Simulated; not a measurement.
# Ga3Ta, PBE: a self-consistent calculation at fixed positions

Program: an electronic-structure code (development build), plane waves with its own PAW datasets. The cell matches entry 1522508 of the Crystallography Open Database, at 0.992 times its volume per atom.

## Input

Lengths are in Å, energies in eV and positions fractional. Keys for the starting density, mixing and convergence are left out.

```yaml
crystal:
  lattice:
    - [0.0, 3.77917, 0.0]
    - [3.77917, 0.0, 0.0]
    - [1.889585, 1.889585, -4.457227]
  atoms:
    - { symbol: Ga, position: [0.5, 0.5, 0.0] }
    - { symbol: Ta, position: [0.0, 0.0, 0.0] }
    - { symbol: Ga, position: [0.75, 0.25, 0.5] }
    - { symbol: Ga, position: [0.25, 0.75, 0.5] }
kpoints:
  mp_grid: { grid: [5, 5, 4], shift: [0.0, 0.0, 0.0] }
magnetization:
  spin_polarized: false
scf:
  occupations: { method: gaussian, width: 0.0106 }
  lower_state_search: "off"
hamiltonian:
  pseudopotentials: { kind: paw }
  xc: pbe
basis:
  ecutwfc: 420
```

## Result

- Free energy: -21281.9239 eV per cell, -5320.4810 eV per atom (its zero depends on the PAW datasets)
- Energy extrapolated to zero smearing: -21281.9238 eV per cell
- Valence electrons: 52
- k-points at the start of the run: 33
- Spin: not polarised

Electrons near each atom are the smooth valence density's integral over a sphere (radii in Å: Ga 1.40, Ta 1.40). The spheres may overlap, only waves up to 11 Å⁻¹ are summed, and the values aren't ionic charges.

| Atom | Electrons |
|---|---|
| Ga 1 | 12.31 |
| Ta 2 | 11.21 |
| Ga 3 | 12.21 |
| Ga 4 | 12.21 |

Long-wave Fourier components of the smooth valence density, as its integral over the cell times exp(-iG·r), in electrons:

| h k l | d, Å | Re | Im |
|---|---|---|---|
| 0 0 1 | 4.457 | -1.48 | 0.00 |
| 0 1 0 | 3.479 | -2.07 | 0.00 |
| 0 1 1 | 3.479 | -2.07 | 0.00 |
| 1 0 0 | 3.479 | -2.07 | 0.00 |
| 1 0 1 | 3.479 | -2.07 | 0.00 |
| 1 1 1 | 2.672 | -2.86 | 0.00 |
| 1 -1 0 | 2.672 | -2.86 | 0.00 |
| 0 1 2 | 2.336 | -3.28 | 0.00 |
| 0 1 -1 | 2.336 | -3.29 | 0.00 |
| 1 0 2 | 2.336 | -3.28 | 0.00 |
| 1 0 -1 | 2.336 | -3.29 | 0.00 |
| 1 1 0 | 2.292 | 27.4 | 0.00 |
| 1 1 2 | 2.292 | 27.4 | 0.00 |
| 1 -1 1 | 2.292 | 27.4 | 0.00 |

This state isn't known to be the ground state.
